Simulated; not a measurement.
# Ir4Si4, r2SCAN: a self-consistent calculation at fixed positions

Program: an electronic-structure code (development build), plane waves with its own PAW datasets. The cell matches entry 4132332 of the Crystallography Open Database, at 1.020 times its volume per atom.

## Input

Lengths are in Å, energies in eV and positions fractional. Keys for the starting density, mixing and convergence are left out.

```yaml
crystal:
  lattice:
    - [5.594869, 0.0, 0.0]
    - [0.0, 3.242775, 0.0]
    - [0.0, 0.0, 6.320442]
  atoms:
    - { symbol: Ir, position: [0.50059, 0.7513, 0.20348] }
    - { symbol: Ir, position: [0.00059, 0.7487, 0.29652] }
    - { symbol: Ir, position: [0.49941, 0.2487, 0.79652] }
    - { symbol: Ir, position: [0.99941, 0.2513, 0.70348] }
    - { symbol: Si, position: [0.3172, 0.245, 0.4377] }
    - { symbol: Si, position: [0.8172, 0.255, 0.0623] }
    - { symbol: Si, position: [0.6828, 0.755, 0.5623] }
    - { symbol: Si, position: [0.1828, 0.745, 0.9377] }
kpoints:
  mp_grid: { grid: [3, 6, 3], shift: [0.0, 0.0, 0.5] }
magnetization:
  spin_polarized: false
scf:
  occupations: { method: fermi_dirac, width: 0.0438 }
  lower_state_search: "off"
hamiltonian:
  pseudopotentials: { kind: paw }
  xc: r2scan
basis:
  ecutwfc: 500
```

## Result

- Free energy: -50356.9509 eV per cell, -6294.6189 eV per atom (its zero depends on the PAW datasets)
- Energy extrapolated to zero smearing: -50356.9396 eV per cell
- Valence electrons: 84
- k-points at the start of the run: 20
- Spin: not polarised

Electrons near each atom are the smooth valence density's integral over a sphere (radii in Å: Ir 1.40, Si 1.40). The spheres may overlap, only waves up to 11 Å⁻¹ are summed, and the values aren't ionic charges.

| Atom | Electrons |
|---|---|
| Ir 1 | 16.31 |
| Ir 2 | 16.31 |
| Ir 3 | 16.31 |
| Ir 4 | 16.31 |
| Si 5 | 3.94 |
| Si 6 | 3.94 |
| Si 7 | 3.94 |
| Si 8 | 3.94 |

Long-wave Fourier components of the smooth valence density, as the integral over the cell of the density times exp(-iG·r), in electrons:

| h k l | d, Å | Re | Im |
|---|---|---|---|
| 1 0 1 | 4.189 | -11.6 | 0.00 |
| 1 0 -1 | 4.189 | -11.6 | 0.00 |
| 0 0 2 | 3.160 | -31.7 | 0.00 |
| 0 1 1 | 2.885 | 35.3 | 0.00 |
| 0 1 -1 | 2.885 | -35.3 | 0.00 |
| 1 1 0 | 2.806 | -0.35 | 0.00 |
| 1 -1 0 | 2.806 | -0.35 | 0.00 |
| 2 0 0 | 2.797 | 35.0 | 0.00 |
| 1 0 2 | 2.752 | 1.97 | 0.00 |
| 1 0 -2 | 2.752 | -1.97 | 0.00 |
| 1 1 1 | 2.564 | 1.90 | 0.00 |
| 1 1 -1 | 2.564 | 1.96 | 0.00 |
| 1 -1 1 | 2.564 | -1.96 | 0.00 |
| 1 -1 -1 | 2.564 | -1.90 | 0.00 |

This state isn't known to be the ground state.
